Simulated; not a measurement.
# SOCH4, LDA: a self-consistent calculation at fixed positions

Program: an electronic-structure code (development build), plane waves with its own PAW datasets. The system is an isolated atom, molecule or cluster in a periodic box.

## Input

Lengths are in Å, energies in eV and positions fractional. Keys for the starting density, mixing and convergence are left out.

```yaml
crystal:
  lattice:
    - [12.595835, 0.0, 0.0]
    - [0.0, 12.847358, 0.0]
    - [0.0, 0.0, 13.308854]
  atoms:
    - { symbol: S, position: [0.518689799, 0.593945148, 0.391974524] }
    - { symbol: O, position: [0.585836754, 0.560130393, 0.500530115] }
    - { symbol: C, position: [0.525695194, 0.469267025, 0.540973982] }
    - { symbol: H, position: [0.414163246, 0.586260198, 0.418927368] }
    - { symbol: H, position: [0.567759505, 0.458632961, 0.608025476] }
    - { symbol: H, position: [0.540426187, 0.406054852, 0.491529456] }
    - { symbol: H, position: [0.445331084, 0.490108754, 0.544972117] }
kpoints:
  mp_grid: { grid: [1, 1, 1], shift: [0.0, 0.0, 0.0] }
magnetization:
  spin_polarized: false
scf:
  occupations: { method: gaussian, width: 0.0355 }
  lower_state_search: "off"
hamiltonian:
  pseudopotentials: { kind: paw }
  xc: lda
basis:
  ecutwfc: 420
```

## Result

- Free energy: -1727.8776 eV per cell, -246.8397 eV per atom (its zero depends on the PAW datasets)
- Energy extrapolated to zero smearing: -1727.8776 eV per cell
- Valence electrons: 20
- k-points at the start of the run: 1
- Spin: not polarised

Electrons near each atom are the smooth valence density's integral over a sphere (radii in Å: S 1.32, O 0.95, C 1.06, H 0.66). The spheres may overlap, only waves up to 11 Å⁻¹ are summed, and the values aren't ionic charges.

| Atom | Electrons |
|---|---|
| S 1 | 5.68 |
| O 2 | 5.73 |
| C 3 | 4.72 |
| H 4 | 0.73 |
| H 5 | 0.92 |
| H 6 | 0.90 |
| H 7 | 0.92 |

Long-wave Fourier components of the smooth valence density, as its integral over the cell times exp(-iG·r), in electrons:

| h k l | d, Å | Re | Im |
|---|---|---|---|
| 0 0 1 | 13.309 | -17.6 | -2.30 |
| 0 1 0 | 12.847 | -17.5 | 4.36 |
| 1 0 0 | 12.596 | -18.1 | 4.27 |
| 0 1 1 | 9.243 | 18.0 | -2.02 |
| 0 1 -1 | 9.243 | 13.1 | -5.10 |
| 1 0 1 | 9.148 | 15.8 | -1.82 |
| 1 0 -1 | 9.148 | 16.0 | -6.14 |
| 1 1 0 | 8.994 | 14.9 | -7.67 |
| 1 -1 0 | 8.994 | 16.8 | 0.01 |
| 1 1 1 | 7.452 | -15.3 | 5.41 |
| 1 1 -1 | 7.452 | -11.0 | 7.94 |
| 1 -1 1 | 7.452 | -12.5 | -1.13 |
| 1 -1 -1 | 7.452 | -17.4 | 2.12 |
| 0 0 2 | 6.654 | 12.1 | 2.65 |

This state isn't known to be the ground state.
